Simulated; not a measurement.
# Ag2InLi, PBE: a self-consistent calculation at fixed positions

Program: an electronic-structure code (development build), plane waves with its own PAW datasets. The cell matches entry 1509646 of the Crystallography Open Database, at 1.021 times its volume per atom.

## Input

Lengths are in Å, energies in eV and positions fractional. Keys for the starting density, mixing and convergence are left out.

```yaml
crystal:
  lattice:
    - [0.0, 3.307397, 3.307397]
    - [3.307397, 0.0, 3.307397]
    - [3.307397, 3.307397, 0.0]
  atoms:
    - { symbol: Ag, position: [0.25, 0.25, 0.25] }
    - { symbol: Ag, position: [0.75, 0.75, 0.75] }
    - { symbol: In, position: [0.0, 0.0, 0.0] }
    - { symbol: Li, position: [0.5, 0.5, 0.5] }
kpoints:
  mp_grid: { grid: [5, 5, 5], shift: [0.0, 0.0, 0.0] }
magnetization:
  spin_polarized: false
scf:
  occupations: { method: fermi_dirac }
  lower_state_search: "off"
hamiltonian:
  pseudopotentials: { kind: paw }
  xc: pbe
basis:
  ecutwfc: 420
```

## Result

- Free energy: -20984.5497 eV per cell, -5246.1374 eV per atom (its zero depends on the PAW datasets)
- Energy extrapolated to zero smearing: -20984.5278 eV per cell
- Valence electrons: 54
- k-points at the start of the run: 10
- Spin: not polarised

Electrons near each atom are the smooth valence density's integral over a sphere (radii in Å: Ag 1.40, In 1.40, Li 1.40). The spheres may overlap, only waves up to 11 Å⁻¹ are summed, and the values aren't ionic charges.

| Atom | Electrons |
|---|---|
| Ag 1 | 18.06 |
| Ag 2 | 18.06 |
| In 3 | 11.52 |
| Li 4 | 2.71 |

Long-wave Fourier components of the smooth valence density, as its integral over the cell times exp(-iG·r), in electrons:

| h k l | d, Å | Re | Im |
|---|---|---|---|
| 0 0 1 | 3.819 | 6.94 | 0.00 |
| 0 1 0 | 3.819 | 6.94 | 0.00 |
| 1 0 0 | 3.819 | 6.94 | 0.00 |
| 1 1 1 | 3.819 | 6.94 | 0.00 |
| 0 1 1 | 3.307 | -16.8 | 0.00 |
| 1 0 1 | 3.307 | -16.8 | 0.00 |
| 1 1 0 | 3.307 | -16.8 | 0.00 |
| 0 1 -1 | 2.339 | 27.6 | 0.00 |
| 1 0 -1 | 2.339 | 27.6 | 0.00 |
| 1 1 2 | 2.339 | 27.6 | 0.00 |
| 1 2 1 | 2.339 | 27.6 | 0.00 |
| 1 -1 0 | 2.339 | 27.6 | 0.00 |
| 2 1 1 | 2.339 | 27.6 | 0.00 |
| 0 1 2 | 1.994 | 3.23 | 0.00 |

This state isn't known to be the ground state.
